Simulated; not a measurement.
# S2Yb2F2, PBE: a self-consistent calculation at fixed positions

Program: an electronic-structure code (development build), plane waves with its own PAW datasets. The cell is a known structure type with other elements put in, at an estimated volume. It was generated, and needn't be a real material.

## Input

Lengths are in Å, energies in eV and positions fractional. Keys for the starting density, mixing and convergence are left out.

```yaml
crystal:
  lattice:
    - [3.756556, 0.0, 0.0]
    - [0.0, 3.756556, 0.0]
    - [0.0, 0.0, 6.572097]
  atoms:
    - { symbol: S, position: [0.25, 0.25, 0.6485] }
    - { symbol: S, position: [0.75, 0.75, 0.3515] }
    - { symbol: Yb, position: [0.25, 0.25, 0.231] }
    - { symbol: Yb, position: [0.75, 0.75, 0.769] }
    - { symbol: F, position: [0.75, 0.25, 0.0] }
    - { symbol: F, position: [0.25, 0.75, 0.0] }
kpoints:
  mp_grid: { grid: [5, 5, 3], shift: [0.0, 0.0, 0.0] }
magnetization:
  spin_polarized: false
scf:
  occupations: { method: tetrahedron }
  lower_state_search: "off"
hamiltonian:
  pseudopotentials: { kind: paw }
  xc: pbe
basis:
  ecutwfc: 420
```

## Result

- Free energy: -31020.4223 eV per cell, -5170.0704 eV per atom (its zero depends on the PAW datasets)
- Valence electrons: 74
- k-points at the start of the run: 12
- Spin: not polarised

Electrons near each atom are the smooth valence density's integral over a sphere (radii in Å: S 1.32, Yb 1.40, F 0.96). The spheres may overlap, only waves up to 11 Å⁻¹ are summed, and the values aren't ionic charges.

| Atom | Electrons |
|---|---|
| S 1 | 5.40 |
| S 2 | 5.40 |
| Yb 3 | 22.01 |
| Yb 4 | 22.01 |
| F 5 | 6.74 |
| F 6 | 6.74 |

Long-wave Fourier components of the smooth valence density, as the integral over the cell of the density times exp(-iG·r), in electrons:

| h k l | d, Å | Re | Im |
|---|---|---|---|
| 0 0 1 | 6.572 | 12.4 | 0.00 |
| 0 0 2 | 3.286 | -23.9 | 0.00 |
| 0 1 1 | 3.261 | -29.2 | 0.00 |
| 0 1 -1 | 3.261 | 29.2 | 0.00 |
| 1 0 1 | 3.261 | -29.2 | 0.00 |
| 1 0 -1 | 3.261 | 29.2 | 0.00 |
| 1 1 0 | 2.656 | -24.2 | 0.00 |
| 1 -1 0 | 2.656 | 24.2 | 0.00 |
| 0 1 2 | 2.473 | -10.1 | 0.00 |
| 0 1 -2 | 2.473 | 10.1 | 0.00 |
| 1 0 2 | 2.473 | -10.1 | 0.00 |
| 1 0 -2 | 2.473 | 10.1 | 0.00 |
| 1 1 1 | 2.463 | 8.36 | 0.00 |
| 1 1 -1 | 2.463 | 8.36 | 0.00 |

This state isn't known to be the ground state.
